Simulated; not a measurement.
# WRb3F6, PBE with spin-orbit coupling: a self-consistent calculation at fixed positions

Program: an electronic-structure code (development build), plane waves with its own PAW datasets. The cell is a known structure type with other elements put in, at an estimated volume. It was generated, and needn't be a real material.

## Input

Lengths are in Å, energies in eV and positions fractional. Keys for the starting density, mixing and convergence are left out.

```yaml
crystal:
  lattice:
    - [0.0, 4.572736, 4.572736]
    - [4.572736, 0.0, 4.572736]
    - [4.572736, 4.572736, 0.0]
  atoms:
    - { symbol: W, position: [0.0, 0.0, 0.0] }
    - { symbol: Rb, position: [0.25, 0.25, 0.25] }
    - { symbol: Rb, position: [0.75, 0.75, 0.75] }
    - { symbol: Rb, position: [0.5, 0.5, 0.5] }
    - { symbol: F, position: [0.7971, 0.2029, 0.2029] }
    - { symbol: F, position: [0.2029, 0.7971, 0.2029] }
    - { symbol: F, position: [0.2029, 0.7971, 0.7971] }
    - { symbol: F, position: [0.7971, 0.2029, 0.7971] }
    - { symbol: F, position: [0.2029, 0.2029, 0.7971] }
    - { symbol: F, position: [0.7971, 0.7971, 0.2029] }
kpoints:
  mp_grid: { grid: [4, 4, 4], shift: [0.0, 0.0, 0.0] }
magnetization:
  noncollinear: true
  spin_orbit: true
scf:
  occupations: { method: methfessel_paxton, width: 0.2599 }
hamiltonian:
  pseudopotentials: { kind: paw_fr }
  xc: pbe
basis:
  ecutwfc: 420
```

## Result

- Free energy: -25067.3845 eV per cell, -2506.7384 eV per atom (its zero depends on the PAW datasets)
- Energy extrapolated to zero smearing: -25067.3654 eV per cell
- Valence electrons: 83
- k-points at the start of the run: 8
- Spin: spinor wavefunctions, with every site's spin moment under 0.01 μB

Electrons near each atom are the smooth valence density's integral over a sphere (radii in Å: W 1.40, Rb 1.40, F 0.96). The spheres may overlap, only waves up to 11 Å⁻¹ are summed, and the values aren't ionic charges.

| Atom | Electrons |
|---|---|
| W 1 | 14.31 |
| Rb 2 | 7.45 |
| Rb 3 | 7.45 |
| Rb 4 | 7.52 |
| F 5 | 6.81 |
| F 6 | 6.81 |
| F 7 | 6.81 |
| F 8 | 6.81 |
| F 9 | 6.81 |
| F 10 | 6.81 |

Long-wave Fourier components of the smooth valence density, as its integral over the cell times exp(-iG·r), in electrons:

| h k l | d, Å | Re | Im |
|---|---|---|---|
| 0 0 1 | 5.280 | 15.7 | 0.00 |
| 0 1 0 | 5.280 | 15.7 | 0.00 |
| 1 0 0 | 5.280 | 15.7 | 0.00 |
| 1 1 1 | 5.280 | 15.7 | 0.00 |
| 0 1 1 | 4.573 | 19.0 | 0.00 |
| 1 0 1 | 4.573 | 19.0 | 0.00 |
| 1 1 0 | 4.573 | 19.0 | 0.00 |
| 1 2 1 | 3.233 | 14.0 | 0.00 |
| 2 1 1 | 3.233 | 14.0 | 0.00 |
| 0 1 -1 | 3.233 | 14.0 | 0.00 |
| 1 0 -1 | 3.233 | 14.0 | 0.00 |
| 1 1 2 | 3.233 | 14.0 | 0.00 |
| 1 -1 0 | 3.233 | 14.0 | 0.00 |
| 0 1 2 | 2.757 | 0.93 | 0.00 |

This state isn't known to be the ground state.
